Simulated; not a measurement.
# Be4Se4, RPBE: a self-consistent calculation at fixed positions

Program: an electronic-structure code (development build), plane waves with its own PAW datasets. The cell is strained, with displaced atoms. It was generated, and needn't be a real material.

## Input

Lengths are in Å, energies in eV and positions fractional. Keys for the starting density, mixing and convergence are left out.

```yaml
crystal:
  lattice:
    - [-2.628737, 2.629104, 5.159583]
    - [2.484035, -2.631461, 5.08841]
    - [2.525382, 2.599278, -0.036765]
  atoms:
    - { symbol: Be, position: [0.006495, 0.989689, 0.98195] }
    - { symbol: Be, position: [0.013782, 0.532898, 0.4928] }
    - { symbol: Be, position: [0.502697, 0.978887, 0.515245] }
    - { symbol: Be, position: [0.470344, 0.489107, 0.008838] }
    - { symbol: Se, position: [0.1185, 0.12527, 0.521727] }
    - { symbol: Se, position: [0.134192, 0.632487, 0.000891] }
    - { symbol: Se, position: [0.636395, 0.129549, 0.976983] }
    - { symbol: Se, position: [0.635945, 0.631213, 0.492725] }
kpoints:
  mp_grid: { grid: [3, 3, 5], shift: [0.0, 0.0, 0.0] }
magnetization:
  spin_polarized: false
scf:
  occupations: { method: tetrahedron }
  lower_state_search: "off"
hamiltonian:
  pseudopotentials: { kind: paw }
  xc: rpbe
basis:
  ecutwfc: 420
```

## Result

- Free energy: -22280.4048 eV per cell, -2785.0506 eV per atom (its zero depends on the PAW datasets)
- Valence electrons: 72
- k-points at the start of the run: 23
- Spin: not polarised

Electrons near each atom are the smooth valence density's integral over a sphere (radii in Å: Be 1.31, Se 1.40). The spheres may overlap, only waves up to 11 Å⁻¹ are summed, and the values aren't ionic charges.

| Atom | Electrons |
|---|---|
| Be 1 | 2.32 |
| Be 2 | 2.15 |
| Be 3 | 2.17 |
| Be 4 | 2.21 |
| Se 5 | 15.23 |
| Se 6 | 15.45 |
| Se 7 | 15.27 |
| Se 8 | 15.25 |

Long-wave Fourier components of the smooth valence density, as its integral over the cell times exp(-iG·r), in electrons:

| h k l | d, Å | Re | Im |
|---|---|---|---|
| 1 0 0 | 6.019 | 1.23 | 0.88 |
| 0 1 0 | 5.907 | 0.68 | 0.97 |
| 1 1 0 | 5.122 | 1.90 | 0.39 |
| 1 -1 0 | 3.666 | 0.00 | 0.85 |
| 0 0 1 | 3.622 | 0.02 | 2.89 |
| 0 1 -1 | 3.137 | -2.91 | -3.10 |
| 2 1 0 | 3.120 | 2.01 | -2.04 |
| 1 0 1 | 3.119 | -0.43 | -0.64 |
| 1 0 -1 | 3.088 | -0.73 | -1.37 |
| 1 2 0 | 3.072 | 1.25 | -1.87 |
| 0 1 1 | 3.040 | 2.44 | 2.39 |
| 2 0 0 | 3.010 | -1.25 | -43.5 |
| 1 1 -1 | 2.987 | 5.59 | 43.0 |
| 0 2 0 | 2.953 | -0.47 | -43.1 |

This state isn't known to be the ground state.
